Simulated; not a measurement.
# Se2Cs2Cd2Sb6, r2SCAN: a self-consistent calculation at fixed positions

Program: an electronic-structure code (development build), plane waves with its own PAW datasets. The cell is a known structure type with other elements put in, at an estimated volume. It was generated, and needn't be a real material.

## Input

Lengths are in Å, energies in eV and positions fractional. Keys for the starting density, mixing and convergence are left out.

```yaml
crystal:
  lattice:
    - [4.329725, 0.0, 0.0]
    - [2.164862, -7.945113, 0.0]
    - [0.0, 0.0, -11.279742]
  atoms:
    - { symbol: Se, position: [0.0, 0.0, 0.0] }
    - { symbol: Se, position: [0.0, 0.0, 0.5] }
    - { symbol: Cs, position: [0.74249, 0.51502, 0.75] }
    - { symbol: Cs, position: [0.25751, 0.48498, 0.25] }
    - { symbol: Cd, position: [0.45927, 0.08146, 0.75] }
    - { symbol: Cd, position: [0.54073, 0.91854, 0.25] }
    - { symbol: Sb, position: [0.37827, 0.24346, 0.9512] }
    - { symbol: Sb, position: [0.62173, 0.75654, 0.4512] }
    - { symbol: Sb, position: [0.62173, 0.75654, 0.0488] }
    - { symbol: Sb, position: [0.37827, 0.24346, 0.5488] }
    - { symbol: Sb, position: [0.06034, 0.87932, 0.75] }
    - { symbol: Sb, position: [0.93966, 0.12068, 0.25] }
kpoints:
  mp_grid: { grid: [4, 3, 2], shift: [0.0, 0.5, 0.0] }
magnetization:
  spin_polarized: false
scf:
  occupations: { method: fermi_dirac }
  lower_state_search: "off"
hamiltonian:
  pseudopotentials: { kind: paw }
  xc: r2scan
basis:
  ecutwfc: 500
```

## Result

- Free energy: -77856.6822 eV per cell, -6488.0568 eV per atom (its zero depends on the PAW datasets)
- Energy extrapolated to zero smearing: -77856.4450 eV per cell
- Valence electrons: 180
- k-points at the start of the run: 14
- Spin: not polarised

Electrons near each atom are the smooth valence density's integral over a sphere (radii in Å: Se 1.40, Cs 1.40, Cd 1.40, Sb 1.40). The spheres may overlap, only waves up to 11 Å⁻¹ are summed, and the values aren't ionic charges.

| Atom | Electrons |
|---|---|
| Se 1 | 14.85 |
| Se 2 | 14.85 |
| Cs 3 | 6.71 |
| Cs 4 | 6.71 |
| Cd 5 | 19.06 |
| Cd 6 | 19.06 |
| Sb 7 | 13.03 |
| Sb 8 | 13.03 |
| Sb 9 | 13.03 |
| Sb 10 | 13.03 |
| Sb 11 | 13.08 |
| Sb 12 | 13.08 |

Long-wave Fourier components of the smooth valence density, as its integral over the cell times exp(-iG·r), in electrons:

| h k l | d, Å | Re | Im |
|---|---|---|---|
| 0 1 0 | 7.945 | 69.8 | 0.00 |
| 0 1 1 | 6.495 | 14.2 | 0.00 |
| 0 1 -1 | 6.495 | -14.2 | 0.00 |
| 0 0 2 | 5.640 | -3.70 | 0.00 |
| 0 1 2 | 4.599 | -7.15 | 0.00 |
| 0 1 -2 | 4.599 | -7.15 | 0.00 |
| 1 0 0 | 4.177 | -17.3 | 0.00 |
| 1 1 0 | 4.177 | -17.3 | 0.00 |
| 0 2 0 | 3.973 | 8.57 | 0.00 |
| 1 0 1 | 3.917 | 15.7 | 0.00 |
| 1 0 -1 | 3.917 | -15.7 | 0.00 |
| 1 1 1 | 3.917 | -15.7 | 0.00 |
| 1 1 -1 | 3.917 | 15.7 | 0.00 |
| 0 2 1 | 3.747 | 8.06 | 0.00 |

This state isn't known to be the ground state.
